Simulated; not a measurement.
# Ge4Zr2, PBE: a self-consistent calculation at fixed positions

Program: an electronic-structure code (development build), plane waves with its own PAW datasets. The cell matches entry 2310672 of the Crystallography Open Database, at 1.014 times its volume per atom.

## Input

Lengths are in Å, energies in eV and positions fractional. Keys for the starting density, mixing and convergence are left out.

```yaml
crystal:
  lattice:
    - [3.80716, 0.0, 0.0]
    - [1.90358, -7.522792, 0.0]
    - [0.0, 0.0, -3.778325]
  atoms:
    - { symbol: Ge, position: [0.75, 0.5, 0.75] }
    - { symbol: Ge, position: [0.25, 0.5, 0.25] }
    - { symbol: Zr, position: [0.106, 0.788, 0.75] }
    - { symbol: Zr, position: [0.894, 0.212, 0.25] }
    - { symbol: Ge, position: [0.441, 0.118, 0.75] }
    - { symbol: Ge, position: [0.559, 0.882, 0.25] }
kpoints:
  mp_grid: { grid: [5, 3, 5], shift: [0.0, 0.5, 0.5] }
magnetization:
  spin_polarized: false
scf:
  occupations: { method: fermi_dirac }
  lower_state_search: "off"
hamiltonian:
  pseudopotentials: { kind: paw }
  xc: pbe
basis:
  ecutwfc: 420
```

## Result

- Free energy: -25551.2041 eV per cell, -4258.5340 eV per atom (its zero depends on the PAW datasets)
- Energy extrapolated to zero smearing: -25551.1672 eV per cell
- Valence electrons: 80
- k-points at the start of the run: 24
- Spin: not polarised

Electrons near each atom are the smooth valence density's integral over a sphere (radii in Å: Ge 1.40, Zr 1.40). The spheres may overlap, only waves up to 11 Å⁻¹ are summed, and the values aren't ionic charges.

| Atom | Electrons |
|---|---|
| Ge 1 | 13.07 |
| Ge 2 | 13.07 |
| Zr 3 | 10.13 |
| Zr 4 | 10.13 |
| Ge 5 | 13.18 |
| Ge 6 | 13.18 |

Long-wave Fourier components of the smooth valence density, as its integral over the cell times exp(-iG·r), in electrons:

| h k l | d, Å | Re | Im |
|---|---|---|---|
| 0 1 0 | 7.523 | -1.88 | 0.00 |
| 0 2 0 | 3.761 | 10.3 | 0.00 |
| 1 0 0 | 3.691 | -8.51 | 0.00 |
| 1 1 0 | 3.691 | -8.51 | 0.00 |
| 0 1 1 | 3.376 | 0.88 | 0.00 |
| 0 1 -1 | 3.376 | -0.88 | 0.00 |
| 1 2 0 | 3.032 | -13.6 | 0.00 |
| 1 -1 0 | 3.032 | -13.6 | 0.00 |
| 0 2 1 | 2.666 | 13.4 | 0.00 |
| 0 2 -1 | 2.666 | -13.4 | 0.00 |
| 1 0 1 | 2.640 | -5.25 | 0.00 |
| 1 0 -1 | 2.640 | 5.25 | 0.00 |
| 1 1 1 | 2.640 | 5.25 | 0.00 |
| 1 1 -1 | 2.640 | -5.25 | 0.00 |

This state isn't known to be the ground state.
